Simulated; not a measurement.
# Au2Tm2Sn2, PBE +U: a self-consistent calculation at fixed positions

Program: an electronic-structure code (development build), plane waves with its own PAW datasets. The cell matches entry 1510303 of the Crystallography Open Database, at 0.995 times its volume per atom.

## Input

Lengths are in Å, energies in eV and positions fractional. Keys for the starting density, mixing and convergence are left out.

```yaml
crystal:
  lattice:
    - [0.0, 3.28953892, 3.28953892]
    - [6.57907785, 0.0, 6.57907785]
    - [3.28953892, 3.28953892, 0.0]
  atoms:
    - { symbol: Au, position: [0.25, 0.125, 0.25] }
    - { symbol: Au, position: [0.25, 0.625, 0.25] }
    - { symbol: Tm, position: [0.5, 0.25, 0.5], spin: 1.4 }
    - { symbol: Tm, position: [0.5, 0.75, 0.5], spin: -1.4 }
    - { symbol: Sn, position: [0.0, 0.0, 0.0] }
    - { symbol: Sn, position: [0.0, 0.5, 0.0] }
  symmetry: { detect: false, time_reversal: true }
kpoints:
  mp_grid: { grid: [5, 3, 5], shift: [0.5, 0.5, 0.5] }
magnetization:
  spin_polarized: true
scf:
  occupations: { method: fermi_dirac }
hamiltonian:
  pseudopotentials: { kind: paw }
  xc: pbe
  hubbard:
    projectors: all-electron-ortho-atomic
    sites: [{ species: Tm, l: f, u_eff: 6.96 }]
basis:
  ecutwfc: 420
```

## Result

- Free energy: -64172.5183 eV per cell, -10695.4197 eV per atom (its zero depends on the PAW datasets)
- Energy extrapolated to zero smearing: -64172.4578 eV per cell
- Valence electrons: 112
- k-points at the start of the run: 38
- Spin: collinear
- Total spin moment of the cell: about 0.9 μB

Electrons near each atom are the smooth valence density's integral over a sphere (radii in Å: Au 1.40, Tm 1.40, Sn 1.40). The spheres may overlap, only waves up to 11 Å⁻¹ are summed, and the values aren't ionic charges. The spin moments are the program's own, from other spheres that don't overlap.

| Atom | Electrons | Spin moment, μB |
|---|---|---|
| Au 1 | 18.04 | 0.00 |
| Au 2 | 18.03 | 0.00 |
| Tm 3 | 20.81 | 1.92 |
| Tm 4 | 21.12 | -1.04 |
| Sn 5 | 12.31 | 0.00 |
| Sn 6 | 12.31 | 0.00 |

Long-wave Fourier components of the smooth valence density, as its integral over the cell times exp(-iG·r), in electrons:

| h k l | d, Å | Re | Im |
|---|---|---|---|
| 0 1 0 | 7.597 | 0.01 | 0.11 |
| 1 1 0 | 3.967 | 0.01 | -0.27 |
| 0 1 1 | 3.967 | 0.01 | -0.27 |
| 1 1 1 | 3.967 | 0.01 | 0.27 |
| 0 2 0 | 3.798 | -15.9 | -27.9 |
| 1 2 1 | 3.798 | -15.9 | 27.9 |
| 0 0 1 | 3.798 | -15.9 | -27.8 |
| 1 0 0 | 3.798 | -15.9 | -27.9 |
| 0 2 1 | 3.289 | 25.4 | 0.01 |
| 1 2 0 | 3.289 | 25.4 | 0.00 |
| 1 0 1 | 3.289 | 25.4 | 0.00 |
| 1 3 1 | 3.019 | 0.01 | -0.33 |
| 0 1 -1 | 3.019 | 0.01 | -0.34 |
| 1 -1 0 | 3.019 | 0.01 | 0.33 |

This state isn't known to be the ground state. An open f shell has many self-consistent states, and a run often ends in a higher one.
